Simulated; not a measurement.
# Sm3In3Mg3, r2SCAN: a self-consistent calculation at fixed positions

Program: an electronic-structure code (development build), plane waves with its own PAW datasets. The cell is strained, with displaced atoms. It was generated, and needn't be a real material.

## Input

Lengths are in Å, energies in eV and positions fractional. Keys for the starting density, mixing and convergence are left out.

```yaml
crystal:
  lattice:
    - [3.865558, 6.684101, -0.052792]
    - [-3.874991, 6.689547, 0.019628]
    - [-0.044738, -0.011829, 4.784393]
  atoms:
    - { symbol: Sm, position: [0.528283, 0.463882, 0.023787] }
    - { symbol: Sm, position: [0.415628, 0.995228, 0.025037] }
    - { symbol: Sm, position: [0.994414, 0.54113, 0.007979] }
    - { symbol: In, position: [0.00647, 0.017571, 0.031385] }
    - { symbol: Mg, position: [0.221928, 0.747058, 0.591121] }
    - { symbol: Mg, position: [0.733847, 0.001766, 0.471628] }
    - { symbol: Mg, position: [0.03425, 0.250912, 0.519434] }
    - { symbol: In, position: [0.3619, 0.295291, 0.493329] }
    - { symbol: In, position: [0.643271, 0.687318, 0.53157] }
kpoints:
  mp_grid: { grid: [3, 3, 4], shift: [0.0, 0.0, 0.5] }
magnetization:
  spin_polarized: false
scf:
  occupations: { method: methfessel_paxton, width: 0.0795 }
hamiltonian:
  pseudopotentials: { kind: paw }
  xc: r2scan
basis:
  ecutwfc: 500
```

## Result

- Free energy: -47376.7969 eV per cell, -5264.0885 eV per atom (its zero depends on the PAW datasets)
- Energy extrapolated to zero smearing: -47376.8054 eV per cell
- Valence electrons: 117
- k-points at the start of the run: 18
- Spin: not polarised

Electrons near each atom are the smooth valence density's integral over a sphere (radii in Å: Sm 1.40, In 1.40, Mg 1.40). The spheres may overlap, only waves up to 11 Å⁻¹ are summed, and the values aren't ionic charges.

| Atom | Electrons |
|---|---|
| Sm 1 | 13.66 |
| Sm 2 | 13.70 |
| Sm 3 | 13.64 |
| In 4 | 11.52 |
| Mg 5 | 8.89 |
| Mg 6 | 8.93 |
| Mg 7 | 8.94 |
| In 8 | 11.71 |
| In 9 | 11.61 |

Long-wave Fourier components of the smooth valence density, as its integral over the cell times exp(-iG·r), in electrons:

| h k l | d, Å | Re | Im |
|---|---|---|---|
| 0 1 0 | 6.703 | -0.28 | -0.96 |
| 1 0 0 | 6.694 | -5.25 | -6.14 |
| 1 1 0 | 6.687 | -5.81 | -3.85 |
| 0 0 1 | 4.784 | 1.86 | -0.60 |
| 1 0 -1 | 3.927 | 0.38 | -4.70 |
| 0 1 1 | 3.919 | -8.32 | -2.07 |
| 1 1 -1 | 3.900 | 3.11 | -7.33 |
| 1 1 1 | 3.881 | 8.06 | -3.24 |
| 1 -1 0 | 3.870 | 9.86 | 1.32 |
| 0 1 -1 | 3.869 | 3.26 | 4.98 |
| 1 2 0 | 3.865 | 7.42 | 2.89 |
| 2 1 0 | 3.860 | 3.05 | -4.54 |
| 1 0 1 | 3.858 | 7.26 | -1.42 |
| 0 2 0 | 3.352 | 14.2 | -3.57 |

This state isn't known to be the ground state.
